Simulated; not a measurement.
# Ga3Mg3La3, r2SCAN: a self-consistent calculation at fixed positions

Program: an electronic-structure code (development build), plane waves with its own PAW datasets. The cell is a known structure type with other elements put in, at an estimated volume, with no exact symmetry. It was generated, and needn't be a real material.

## Input

Lengths are in Å, energies in eV and positions fractional. Keys for the starting density, mixing and convergence are left out.

```yaml
crystal:
  lattice:
    - [7.70376406, 0.03553069, -0.0103842]
    - [-3.82111097, 6.65438683, -0.02189443]
    - [-0.00627831, -0.01890951, 4.64788658]
  atoms:
    - { symbol: Ga, position: [0.30182, 0.659296, 0.472909] }
    - { symbol: Ga, position: [0.688681, 0.330283, 0.459052] }
    - { symbol: Ga, position: [0.016543, 0.015436, 0.993958] }
    - { symbol: Mg, position: [0.276233, 0.013393, 0.534272] }
    - { symbol: Mg, position: [0.763126, 0.768826, 0.504725] }
    - { symbol: Mg, position: [0.982296, 0.24484, 0.490061] }
    - { symbol: La, position: [0.588792, 0.027117, 0.983] }
    - { symbol: La, position: [0.438747, 0.42327, 0.014273] }
    - { symbol: La, position: [0.009157, 0.565465, 0.024823] }
kpoints:
  mp_grid: { grid: [3, 3, 4], shift: [0.5, 0.5, 0.0] }
magnetization:
  spin_polarized: false
scf:
  occupations: { method: fermi_dirac, width: 0.0173 }
  lower_state_search: "off"
hamiltonian:
  pseudopotentials: { kind: paw }
  xc: r2scan
basis:
  ecutwfc: 500
```

## Result

- Free energy: -35948.0686 eV per cell, -3994.2298 eV per atom (its zero depends on the PAW datasets)
- Energy extrapolated to zero smearing: -35948.0679 eV per cell
- Valence electrons: 102
- k-points at the start of the run: 19
- Spin: not polarised

Electrons near each atom are the smooth valence density's integral over a sphere (radii in Å: Ga 1.40, Mg 1.40, La 1.40). The spheres may overlap, only waves up to 11 Å⁻¹ are summed, and the values aren't ionic charges.

| Atom | Electrons |
|---|---|
| Ga 1 | 12.06 |
| Ga 2 | 12.16 |
| Ga 3 | 11.94 |
| Mg 4 | 8.88 |
| Mg 5 | 8.81 |
| Mg 6 | 8.95 |
| La 7 | 8.18 |
| La 8 | 8.14 |
| La 9 | 8.20 |

Long-wave Fourier components of the smooth valence density, as its integral over the cell times exp(-iG·r), in electrons:

| h k l | d, Å | Re | Im |
|---|---|---|---|
| 1 0 0 | 6.698 | 5.11 | 0.45 |
| 0 1 0 | 6.672 | 2.97 | -4.41 |
| 1 -1 0 | 6.645 | -3.04 | -0.26 |
| 0 0 1 | 4.648 | -15.0 | -3.77 |
| 1 1 0 | 3.867 | 16.4 | -3.98 |
| 2 -1 0 | 3.852 | 13.7 | 9.03 |
| 1 -2 0 | 3.837 | 18.1 | -7.58 |
| 1 0 -1 | 3.830 | 3.99 | -1.56 |
| 0 1 -1 | 3.828 | 8.41 | -7.62 |
| 1 -1 1 | 3.812 | 12.4 | 2.00 |
| 1 0 1 | 3.807 | 7.46 | -1.00 |
| 1 -1 -1 | 3.805 | 10.6 | -4.13 |
| 0 1 1 | 3.799 | 6.06 | 4.68 |
| 2 0 0 | 3.349 | -2.31 | 0.86 |

This state isn't known to be the ground state.
